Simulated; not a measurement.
# Nd4Sb4Au4, r2SCAN: a self-consistent calculation at fixed positions

Program: an electronic-structure code (development build), plane waves with its own PAW datasets. The cell is strained, with displaced atoms. It was generated, and needn't be a real material.

## Input

Lengths are in Å, energies in eV and positions fractional. Keys for the starting density, mixing and convergence are left out.

```yaml
crystal:
  lattice:
    - [2.295896, 4.200004, 0.006719]
    - [-4.49177, -0.057754, -0.015513]
    - [0.055812, -0.004309, 17.293055]
  atoms:
    - { symbol: Nd, position: [0.002781, 0.990653, 0.003457] }
    - { symbol: Nd, position: [0.998281, 0.996226, 0.501047] }
    - { symbol: Sb, position: [0.656642, 0.339016, 0.105337] }
    - { symbol: Sb, position: [0.321797, 0.685751, 0.60483] }
    - { symbol: Sb, position: [0.676469, 0.352945, 0.384333] }
    - { symbol: Sb, position: [0.326784, 0.693256, 0.896713] }
    - { symbol: Au, position: [0.685587, 0.337724, 0.660533] }
    - { symbol: Au, position: [0.310654, 0.673303, 0.158225] }
    - { symbol: Au, position: [0.666544, 0.360783, 0.835536] }
    - { symbol: Au, position: [0.334779, 0.647378, 0.341231] }
    - { symbol: Nd, position: [0.019782, 0.00906, 0.254212] }
    - { symbol: Nd, position: [0.990611, 0.993263, 0.745745] }
kpoints:
  mp_grid: { grid: [4, 5, 1], shift: [0.5, 0.0, 0.0] }
magnetization:
  spin_polarized: false
scf:
  occupations: { method: fermi_dirac }
hamiltonian:
  pseudopotentials: { kind: paw }
  xc: r2scan
basis:
  ecutwfc: 500
```

## Result

- Free energy: -108031.6083 eV per cell, -9002.6340 eV per atom (its zero depends on the PAW datasets)
- Energy extrapolated to zero smearing: -108030.8509 eV per cell
- Valence electrons: 192
- k-points at the start of the run: 10
- Spin: not polarised

Electrons near each atom are the smooth valence density's integral over a sphere (radii in Å: Nd 1.40, Sb 1.40, Au 1.40). The spheres may overlap, only waves up to 11 Å⁻¹ are summed, and the values aren't ionic charges.

| Atom | Electrons |
|---|---|
| Nd 1 | 11.48 |
| Nd 2 | 11.46 |
| Sb 3 | 13.20 |
| Sb 4 | 13.22 |
| Sb 5 | 13.23 |
| Sb 6 | 13.17 |
| Au 7 | 17.94 |
| Au 8 | 17.91 |
| Au 9 | 17.89 |
| Au 10 | 17.97 |
| Nd 11 | 11.48 |
| Nd 12 | 11.47 |

Long-wave Fourier components of the smooth valence density, as its integral over the cell times exp(-iG·r), in electrons:

| h k l | d, Å | Re | Im |
|---|---|---|---|
| 0 0 1 | 17.293 | -0.36 | -0.62 |
| 0 0 2 | 8.646 | -18.6 | -0.90 |
| 0 0 3 | 5.764 | 4.15 | -1.50 |
| 0 0 4 | 4.323 | -40.8 | -4.43 |
| 1 0 0 | 4.170 | -11.3 | -1.39 |
| 1 0 -1 | 4.054 | 19.9 | -2.08 |
| 1 0 1 | 4.053 | -22.9 | -1.02 |
| 1 -1 0 | 3.996 | -17.1 | -5.66 |
| 0 1 0 | 3.914 | -17.8 | 3.84 |
| 1 -1 1 | 3.898 | 17.7 | -4.66 |
| 1 -1 -1 | 3.888 | -19.1 | -1.34 |
| 0 1 -1 | 3.822 | -14.7 | -0.09 |
| 0 1 1 | 3.812 | 15.8 | 2.67 |
| 1 0 -2 | 3.757 | 7.22 | 0.38 |

This state isn't known to be the ground state.
